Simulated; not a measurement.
# S6, PBE: a self-consistent calculation at fixed positions

Program: an electronic-structure code (development build), plane waves with its own PAW datasets. The cell is a known structure type with other elements put in, then strained and with its atoms displaced. It was generated, and needn't be a real material.

## Input

Lengths are in Å, energies in eV and positions fractional. Keys for the starting density, mixing and convergence are left out.

```yaml
crystal:
  lattice:
    - [3.809113, 0.079747, -0.101509]
    - [0.079747, 3.675639, -0.075368]
    - [-0.207104, -0.15377, 7.427486]
  atoms:
    - { symbol: S, position: [0.991338, 0.96089, 0.998943] }
    - { symbol: S, position: [0.529609, 0.481459, 0.993215] }
    - { symbol: S, position: [0.52054, 0.005007, 0.628733] }
    - { symbol: S, position: [0.993931, 0.512366, 0.365588] }
    - { symbol: S, position: [0.543409, 0.005, 0.26462] }
    - { symbol: S, position: [0.012011, 0.449848, 0.725168] }
kpoints:
  mp_grid: { grid: [5, 5, 3], shift: [0.5, 0.5, 0.0] }
magnetization:
  spin_polarized: false
scf:
  occupations: { method: fermi_dirac }
  lower_state_search: "off"
hamiltonian:
  pseudopotentials: { kind: paw }
  xc: pbe
basis:
  ecutwfc: 420
```

## Result

- Free energy: -5406.1905 eV per cell, -901.0318 eV per atom (its zero depends on the PAW datasets)
- Energy extrapolated to zero smearing: -5406.1126 eV per cell
- Valence electrons: 36
- k-points at the start of the run: 38
- Spin: not polarised

Electrons near each atom are the smooth valence density's integral over a sphere (radii in Å: S 1.32). The spheres may overlap, only waves up to 11 Å⁻¹ are summed, and the values aren't ionic charges.

| Atom | Electrons |
|---|---|
| S 1 | 5.09 |
| S 2 | 5.09 |
| S 3 | 4.98 |
| S 4 | 4.97 |
| S 5 | 4.95 |
| S 6 | 4.95 |

Long-wave Fourier components of the smooth valence density, as its integral over the cell times exp(-iG·r), in electrons:

| h k l | d, Å | Re | Im |
|---|---|---|---|
| 0 0 1 | 7.415 | 2.04 | 0.09 |
| 1 0 0 | 3.802 | 0.19 | 2.06 |
| 0 0 2 | 3.708 | -0.32 | -0.10 |
| 0 1 0 | 3.671 | 0.09 | -0.54 |
| 1 0 -1 | 3.459 | -0.88 | -0.91 |
| 0 1 -1 | 3.343 | -1.02 | 1.80 |
| 1 0 1 | 3.313 | 0.69 | 1.51 |
| 0 1 1 | 3.239 | 1.01 | -0.90 |
| 1 0 -2 | 2.728 | -0.12 | -2.92 |
| 1 1 0 | 2.697 | -3.86 | 1.00 |
| 0 1 -2 | 2.662 | 0.31 | 4.01 |
| 1 1 -1 | 2.591 | 5.80 | 0.07 |
| 1 -1 0 | 2.589 | -3.52 | 0.19 |
| 1 0 2 | 2.587 | -0.12 | 2.77 |

This state isn't known to be the ground state.
